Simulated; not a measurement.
# Sn8Ti8Pt8H, r2SCAN: a self-consistent calculation at fixed positions

Program: an electronic-structure code (development build), plane waves with its own PAW datasets. The cell is a crystal's, with a point defect. It was generated, and needn't be a real material.

## Input

Lengths are in Å, energies in eV and positions fractional. Keys for the starting density, mixing and convergence are left out.

```yaml
crystal:
  lattice:
    - [-3.092671, 6.262457, 3.09225]
    - [6.185091, 0.013135, 6.157979]
    - [6.278253, 6.348926, -0.080027]
  atoms:
    - { symbol: Sn, position: [0.196992, 0.357366, 0.287996] }
    - { symbol: Sn, position: [0.243428, 0.421826, 0.717968] }
    - { symbol: Sn, position: [0.285555, 0.855, 0.250736] }
    - { symbol: Sn, position: [0.274054, 0.880482, 0.745205] }
    - { symbol: Sn, position: [0.720891, 0.101715, 0.260609] }
    - { symbol: Sn, position: [0.743481, 0.118226, 0.773672] }
    - { symbol: Sn, position: [0.717104, 0.606972, 0.271817] }
    - { symbol: Sn, position: [0.742977, 0.57657, 0.799587] }
    - { symbol: Ti, position: [0.988545, 0.988524, 0.984101] }
    - { symbol: Ti, position: [0.998849, 0.017974, 0.517035] }
    - { symbol: Ti, position: [0.004559, 0.52198, 0.004028] }
    - { symbol: Ti, position: [0.009264, 0.499272, 0.508535] }
    - { symbol: Ti, position: [0.54249, 0.739046, 0.004996] }
    - { symbol: Ti, position: [0.493146, 0.730268, 0.473966] }
    - { symbol: Ti, position: [0.497897, 0.230463, 0.031776] }
    - { symbol: Ti, position: [0.52003, 0.293441, 0.459414] }
    - { symbol: Pt, position: [0.140959, 0.20162, 0.130374] }
    - { symbol: Pt, position: [0.126969, 0.210678, 0.596636] }
    - { symbol: Pt, position: [0.148058, 0.684973, 0.124392] }
    - { symbol: Pt, position: [0.103402, 0.670565, 0.633252] }
    - { symbol: Pt, position: [0.655282, 0.93255, 0.128083] }
    - { symbol: Pt, position: [0.642437, 0.91756, 0.619538] }
    - { symbol: Pt, position: [0.590535, 0.430344, 0.139882] }
    - { symbol: Pt, position: [0.608234, 0.442192, 0.611607] }
    - { symbol: H, position: [0.399979, 0.528326, 0.421873] }
kpoints:
  mp_grid: { grid: [3, 3, 3], shift: [0.5, 0.0, 0.0] }
magnetization:
  spin_polarized: false
scf:
  occupations: { method: fermi_dirac }
  lower_state_search: "off"
hamiltonian:
  pseudopotentials: { kind: paw }
  xc: r2scan
basis:
  ecutwfc: 500
```

## Result

- Free energy: -168665.4244 eV per cell, -6746.6170 eV per atom (its zero depends on the PAW datasets)
- Energy extrapolated to zero smearing: -168665.3194 eV per cell
- Valence electrons: 353
- k-points at the start of the run: 14
- Spin: not polarised

Electrons near each atom are the smooth valence density's integral over a sphere (radii in Å: Sn 1.40, Ti 1.40, Pt 1.40, H 0.66). The spheres may overlap, only waves up to 11 Å⁻¹ are summed, and the values aren't ionic charges.

| Atom | Electrons |
|---|---|
| Sn 1 | 12.86 |
| Sn 2 | 12.67 |
| Sn 3 | 12.44 |
| Sn 4 | 12.31 |
| Sn 5 | 12.51 |
| Sn 6 | 12.43 |
| Sn 7 | 12.70 |
| Sn 8 | 12.50 |
| Ti 9 | 10.75 |
| Ti 10 | 10.86 |
| Ti 11 | 10.71 |
| Ti 12 | 10.95 |
| Ti 13 | 10.90 |
| Ti 14 | 11.06 |
| Ti 15 | 10.85 |
| Ti 16 | 11.06 |
| Pt 17 | 17.08 |
| Pt 18 | 17.52 |
| Pt 19 | 17.22 |
| Pt 20 | 17.44 |
| Pt 21 | 17.61 |
| Pt 22 | 17.11 |
| Pt 23 | 17.50 |
| Pt 24 | 17.33 |
| H 25 | 0.62 |

Long-wave Fourier components of the smooth valence density, as the integral over the cell of the density times exp(-iG·r), in electrons:

| h k l | d, Å | Re | Im |
|---|---|---|---|
| 0 1 1 | 7.511 | 4.40 | 5.92 |
| 0 1 0 | 7.477 | -14.8 | 1.96 |
| 0 0 1 | 7.309 | -7.63 | -10.1 |
| 1 0 0 | 7.187 | -7.64 | 1.54 |
| 1 0 1 | 6.302 | -4.25 | 22.3 |
| 1 1 1 | 5.708 | -2.96 | 7.91 |
| 1 -1 0 | 5.703 | 4.41 | 15.7 |
| 1 -1 -1 | 4.796 | -7.61 | -3.54 |
| 1 1 0 | 4.781 | -1.39 | 5.50 |
| 1 0 -1 | 4.429 | 0.22 | -5.71 |
| 0 2 1 | 4.364 | -1.19 | 7.66 |
| 0 1 2 | 4.264 | -2.14 | -2.79 |
| 1 1 2 | 4.261 | 13.3 | 5.08 |
| 1 -1 1 | 4.247 | -3.30 | -13.0 |

This state isn't known to be the ground state.
